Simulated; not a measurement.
# Cr2O2Br2, LDA with spin-orbit coupling: a self-consistent calculation at fixed positions

Program: an electronic-structure code (development build), plane waves with its own PAW datasets. The cell matches entry 1534386 of the Crystallography Open Database, at 1.041 times its volume per atom.

## Input

Lengths are in Å, energies in eV and positions fractional. Keys for the starting density, mixing and convergence are left out.

```yaml
crystal:
  lattice:
    - [3.915368, 0.0, 0.0]
    - [0.0, 3.275814, 0.0]
    - [0.0, 0.0, 8.473331]
  atoms:
    - { symbol: Cr, position: [0.25, 0.25, 0.102], spin: 3, spin_axis: [1.0, 0.0, 0.0] }
    - { symbol: Cr, position: [0.75, 0.75, 0.898], spin: 3, spin_axis: [1.0, 0.0, 0.0] }
    - { symbol: O, position: [0.25, 0.75, 0.965] }
    - { symbol: O, position: [0.75, 0.25, 0.035] }
    - { symbol: Br, position: [0.25, 0.75, 0.32] }
    - { symbol: Br, position: [0.75, 0.25, 0.68] }
kpoints:
  mp_grid: { grid: [5, 6, 2], shift: [0.0, 0.5, 0.5] }
magnetization:
  noncollinear: true
  spin_orbit: true
scf:
  occupations: { method: methfessel_paxton, width: 0.011 }
hamiltonian:
  pseudopotentials: { kind: paw_fr }
  xc: lda
basis:
  ecutwfc: 420
```

## Result

- Free energy: -13147.6876 eV per cell, -2191.2813 eV per atom (its zero depends on the PAW datasets)
- Energy extrapolated to zero smearing: -13147.6876 eV per cell
- Valence electrons: 54
- k-points at the start of the run: 9
- Spin: spinor wavefunctions
- Total spin moment of the cell: about (6.0, 0.0, 0.0) μB

Electrons near each atom are the smooth valence density's integral over a sphere (radii in Å: Cr 1.40, O 0.95, Br 1.40). The spheres may overlap, only waves up to 11 Å⁻¹ are summed, and the values aren't ionic charges. The spin moments are the program's own, under a smooth weight round each atom that overlaps its neighbours', so an atom can show some of a neighbour's spin and they needn't add up to the total.

| Atom | Electrons | Spin moment (x, y, z), μB |
|---|---|---|
| Cr 1 | 13.71 | 2.61, 0.00, 0.00 |
| Cr 2 | 13.71 | 2.61, 0.00, 0.00 |
| O 3 | 5.68 | 0.43, 0.00, 0.00 |
| O 4 | 5.68 | 0.43, 0.00, 0.00 |
| Br 5 | 6.11 | 0.04, 0.00, 0.00 |
| Br 6 | 6.11 | 0.04, 0.00, 0.00 |

Long-wave Fourier components of the smooth valence density, as its integral over the cell times exp(-iG·r), in electrons:

| h k l | d, Å | Re | Im |
|---|---|---|---|
| 0 0 1 | 8.473 | 26.9 | 0.00 |
| 0 0 2 | 4.237 | 9.87 | 0.00 |
| 1 0 1 | 3.554 | -16.8 | 0.00 |
| 1 0 -1 | 3.554 | 16.8 | 0.00 |
| 0 1 1 | 3.055 | -7.83 | 0.00 |
| 0 1 -1 | 3.055 | 7.83 | 0.00 |
| 1 0 2 | 2.876 | -9.76 | 0.00 |
| 1 0 -2 | 2.876 | 9.76 | 0.00 |
| 0 0 3 | 2.824 | 5.46 | 0.00 |
| 0 1 2 | 2.591 | -22.7 | 0.00 |
| 0 1 -2 | 2.591 | 22.7 | 0.00 |
| 1 1 0 | 2.512 | -4.87 | 0.00 |
| 1 -1 0 | 2.512 | 4.87 | 0.00 |
| 1 1 1 | 2.409 | -6.82 | 0.00 |

This state isn't known to be the ground state.
